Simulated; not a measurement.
# Pd2Ge2Sm, r2SCAN: a self-consistent calculation at fixed positions

Program: an electronic-structure code (development build), plane waves with its own PAW datasets. The cell is a known structure type with other elements put in, then strained and with its atoms displaced. It was generated, and needn't be a real material.

## Input

Lengths are in Å, energies in eV and positions fractional. Keys for the starting density, mixing and convergence are left out.

```yaml
crystal:
  lattice:
    - [0.017425, 4.196283, 0.104012]
    - [4.274391, 0.017425, 0.067987]
    - [2.060471, 1.976146, -5.225807]
  atoms:
    - { symbol: Pd, position: [0.665191, 0.175418, 0.611269] }
    - { symbol: Pd, position: [0.192548, 0.718176, 0.513527] }
    - { symbol: Ge, position: [0.328479, 0.369471, 0.265877] }
    - { symbol: Ge, position: [0.619107, 0.582285, 0.771423] }
    - { symbol: Sm, position: [0.023197, 0.007944, 0.986318] }
kpoints:
  mp_grid: { grid: [5, 5, 4], shift: [0.5, 0.0, 0.5] }
magnetization:
  spin_polarized: false
scf:
  occupations: { method: fermi_dirac }
  lower_state_search: standard
hamiltonian:
  pseudopotentials: { kind: paw }
  xc: r2scan
basis:
  ecutwfc: 500
```

## Result

- Free energy: -30833.4921 eV per cell, -6166.6984 eV per atom (its zero depends on the PAW datasets)
- Energy extrapolated to zero smearing: -30833.3876 eV per cell
- Valence electrons: 80
- k-points at the start of the run: 50
- Spin: not polarised

Electrons near each atom are the smooth valence density's integral over a sphere (radii in Å: Pd 1.40, Ge 1.40, Sm 1.40). The spheres may overlap, only waves up to 11 Å⁻¹ are summed, and the values aren't ionic charges.

| Atom | Electrons |
|---|---|
| Pd 1 | 17.62 |
| Pd 2 | 17.50 |
| Ge 3 | 13.09 |
| Ge 4 | 13.56 |
| Sm 5 | 13.71 |

Long-wave Fourier components of the smooth valence density, as its integral over the cell times exp(-iG·r), in electrons:

| h k l | d, Å | Re | Im |
|---|---|---|---|
| 0 0 1 | 5.305 | -14.3 | 12.4 |
| 0 1 0 | 4.008 | -2.84 | -1.99 |
| 1 0 0 | 3.966 | -4.83 | -4.87 |
| 0 1 1 | 3.921 | 1.56 | -0.37 |
| 1 0 1 | 3.835 | -13.0 | -1.82 |
| 1 1 1 | 3.003 | 6.00 | -5.98 |
| 1 -1 0 | 2.982 | 4.15 | -3.21 |
| 1 0 -1 | 2.771 | 27.2 | 8.43 |
| 0 1 -1 | 2.768 | 11.7 | -4.37 |
| 0 1 2 | 2.683 | 12.5 | 4.12 |
| 1 1 0 | 2.680 | 22.0 | 13.0 |
| 0 0 2 | 2.652 | 1.97 | -6.55 |
| 1 0 2 | 2.640 | 27.8 | -4.05 |
| 1 -1 -1 | 2.614 | 20.8 | 7.79 |

This state isn't known to be the ground state.
